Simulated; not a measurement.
# Pb2Br2F2, r2SCAN: a self-consistent calculation at fixed positions

Program: an electronic-structure code (development build), plane waves with its own PAW datasets. The cell matches entry 1010469 of the Crystallography Open Database, at 1.009 times its volume per atom.

## Input

Lengths are in Å, energies in eV and positions fractional. Keys for the starting density, mixing and convergence are left out.

```yaml
crystal:
  lattice:
    - [4.192703, 0.0, 0.0]
    - [0.0, 4.192703, 0.0]
    - [0.0, 0.0, 7.613066]
  atoms:
    - { symbol: Pb, position: [0.0, 0.5, 0.195] }
    - { symbol: Pb, position: [0.5, 0.0, 0.805] }
    - { symbol: Br, position: [0.0, 0.5, 0.65] }
    - { symbol: Br, position: [0.5, 0.0, 0.35] }
    - { symbol: F, position: [0.5, 0.5, 0.0] }
    - { symbol: F, position: [0.0, 0.0, 0.0] }
kpoints:
  mp_grid: { grid: [4, 4, 3], shift: [0.0, 0.0, 0.0] }
magnetization:
  spin_polarized: false
scf:
  occupations: { method: gaussian, width: 0.178 }
  lower_state_search: "off"
hamiltonian:
  pseudopotentials: { kind: paw }
  xc: r2scan
basis:
  ecutwfc: 500
```

## Result

- Free energy: -31052.2877 eV per cell, -5175.3813 eV per atom (its zero depends on the PAW datasets)
- Energy extrapolated to zero smearing: -31052.2877 eV per cell
- Valence electrons: 56
- k-points at the start of the run: 12
- Spin: not polarised

Electrons near each atom are the smooth valence density's integral over a sphere (radii in Å: Pb 1.40, Br 1.40, F 0.96). The spheres may overlap, only waves up to 11 Å⁻¹ are summed, and the values aren't ionic charges.

| Atom | Electrons |
|---|---|
| Pb 1 | 11.72 |
| Pb 2 | 11.72 |
| Br 3 | 6.10 |
| Br 4 | 6.10 |
| F 5 | 6.70 |
| F 6 | 6.70 |

Long-wave Fourier components of the smooth valence density, as its integral over the cell times exp(-iG·r), in electrons:

| h k l | d, Å | Re | Im |
|---|---|---|---|
| 0 0 1 | 7.613 | 14.7 | 0.00 |
| 0 0 2 | 3.807 | -4.39 | 0.00 |
| 0 1 1 | 3.673 | 0.00 | 10.2 |
| 0 1 -1 | 3.673 | 0.00 | -10.2 |
| 1 0 1 | 3.673 | 0.00 | -10.2 |
| 1 0 -1 | 3.673 | 0.00 | 10.2 |
| 1 1 0 | 2.965 | -9.37 | 0.00 |
| 1 -1 0 | 2.965 | -9.37 | 0.00 |
| 0 1 2 | 2.818 | 0.00 | 13.7 |
| 0 1 -2 | 2.818 | 0.00 | -13.7 |
| 1 0 2 | 2.818 | 0.00 | -13.7 |
| 1 0 -2 | 2.818 | 0.00 | 13.7 |
| 1 1 1 | 2.763 | 8.78 | 0.00 |
| 1 1 -1 | 2.763 | 8.78 | 0.00 |

This state isn't known to be the ground state.
